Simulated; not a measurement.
# Zn2S2, r2SCAN: a self-consistent calculation at fixed positions

Program: an electronic-structure code (development build), plane waves with its own PAW datasets. The cell is strained, with displaced atoms. It was generated, and needn't be a real material.

## Input

Lengths are in Å, energies in eV and positions fractional. Keys for the starting density, mixing and convergence are left out.

```yaml
crystal:
  lattice:
    - [1.889249, 3.302193, 0.01869]
    - [-1.881097, 3.297486, 0.029507]
    - [-0.017736, 0.045624, 6.306536]
  atoms:
    - { symbol: Zn, position: [0.306728, 0.356584, 0.022898] }
    - { symbol: Zn, position: [0.655326, 0.691366, 0.512613] }
    - { symbol: S, position: [0.347959, 0.319756, 0.354061] }
    - { symbol: S, position: [0.670591, 0.684561, 0.878322] }
kpoints:
  mp_grid: { grid: [6, 6, 3], shift: [0.0, 0.5, 0.5] }
magnetization:
  spin_polarized: false
scf:
  occupations: { method: cold, width: 0.0238 }
  lower_state_search: "off"
hamiltonian:
  pseudopotentials: { kind: paw }
  xc: r2scan
basis:
  ecutwfc: 500
```

## Result

- Free energy: -8466.5099 eV per cell, -2116.6275 eV per atom (its zero depends on the PAW datasets)
- Energy extrapolated to zero smearing: -8466.5099 eV per cell
- Valence electrons: 36
- k-points at the start of the run: 54
- Spin: not polarised

Electrons near each atom are the smooth valence density's integral over a sphere (radii in Å: Zn 1.40, S 1.32). The spheres may overlap, only waves up to 11 Å⁻¹ are summed, and the values aren't ionic charges.

| Atom | Electrons |
|---|---|
| Zn 1 | 11.65 |
| Zn 2 | 11.36 |
| S 3 | 5.57 |
| S 4 | 5.46 |

Long-wave Fourier components of the smooth valence density, as its integral over the cell times exp(-iG·r), in electrons:

| h k l | d, Å | Re | Im |
|---|---|---|---|
| 0 0 1 | 6.306 | 0.51 | -1.20 |
| 1 1 0 | 3.300 | -13.0 | 0.56 |
| 1 0 0 | 3.277 | -11.2 | -0.76 |
| 0 1 0 | 3.270 | -11.1 | 1.32 |
| 0 0 2 | 3.153 | 16.1 | 1.91 |
| 1 1 1 | 2.941 | 4.84 | 11.2 |
| 0 1 1 | 2.917 | -7.17 | -10.4 |
| 1 0 1 | 2.911 | -3.04 | -11.3 |
| 1 1 -1 | 2.906 | -4.53 | 10.8 |
| 1 0 -1 | 2.905 | 6.59 | -12.0 |
| 0 1 -1 | 2.889 | 2.72 | -11.7 |
| 1 1 2 | 2.296 | -6.69 | -0.10 |
| 0 1 2 | 2.284 | -7.23 | 2.19 |
| 1 0 2 | 2.275 | -7.21 | -0.27 |

This state isn't known to be the ground state.
